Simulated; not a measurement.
# Te2Ir2Ba, PBE: a self-consistent calculation at fixed positions

Program: an electronic-structure code (development build), plane waves with its own PAW datasets. The cell is a known structure type with other elements put in, at an estimated volume. It was generated, and needn't be a real material.

## Input

Lengths are in Å, energies in eV and positions fractional. Keys for the starting density, mixing and convergence are left out.

```yaml
crystal:
  lattice:
    - [0.0, 4.390419, 0.0]
    - [4.390419, 0.0, 0.0]
    - [2.195209, 2.195209, -6.993962]
  atoms:
    - { symbol: Te, position: [0.3523, 0.3523, 0.2954] }
    - { symbol: Te, position: [0.6477, 0.6477, 0.7046] }
    - { symbol: Ir, position: [0.75, 0.25, 0.5] }
    - { symbol: Ir, position: [0.25, 0.75, 0.5] }
    - { symbol: Ba, position: [0.0, 0.0, 0.0] }
kpoints:
  mp_grid: { grid: [4, 4, 3], shift: [0.0, 0.0, 0.5] }
magnetization:
  spin_polarized: false
scf:
  occupations: { method: fermi_dirac }
  lower_state_search: "off"
hamiltonian:
  pseudopotentials: { kind: paw }
  xc: pbe
basis:
  ecutwfc: 420
```

## Result

- Free energy: -43781.4350 eV per cell, -8756.2870 eV per atom (its zero depends on the PAW datasets)
- Energy extrapolated to zero smearing: -43781.3264 eV per cell
- Valence electrons: 76
- k-points at the start of the run: 17
- Spin: not polarised

Electrons near each atom are the smooth valence density's integral over a sphere (radii in Å: Te 1.40, Ir 1.40, Ba 1.40). The spheres may overlap, only waves up to 11 Å⁻¹ are summed, and the values aren't ionic charges.

| Atom | Electrons |
|---|---|
| Te 1 | 14.31 |
| Te 2 | 14.31 |
| Ir 3 | 16.01 |
| Ir 4 | 16.01 |
| Ba 5 | 7.34 |

Long-wave Fourier components of the smooth valence density, as its integral over the cell times exp(-iG·r), in electrons:

| h k l | d, Å | Re | Im |
|---|---|---|---|
| 0 0 1 | 6.994 | -30.8 | 0.00 |
| 0 1 0 | 4.189 | -8.76 | 0.00 |
| 0 1 1 | 4.189 | -8.76 | 0.00 |
| 1 0 0 | 4.189 | -8.76 | 0.00 |
| 1 0 1 | 4.189 | -8.76 | 0.00 |
| 0 0 2 | 3.497 | 9.16 | 0.00 |
| 0 1 -1 | 3.196 | 22.1 | 0.00 |
| 1 0 -1 | 3.196 | 22.1 | 0.00 |
| 0 1 2 | 3.196 | 22.1 | 0.00 |
| 1 0 2 | 3.196 | 22.1 | 0.00 |
| 1 1 1 | 3.104 | 2.21 | 0.00 |
| 1 -1 0 | 3.104 | 2.22 | 0.00 |
| 1 1 0 | 2.837 | 16.9 | 0.00 |
| 1 1 2 | 2.837 | 16.9 | 0.00 |

This state isn't known to be the ground state.
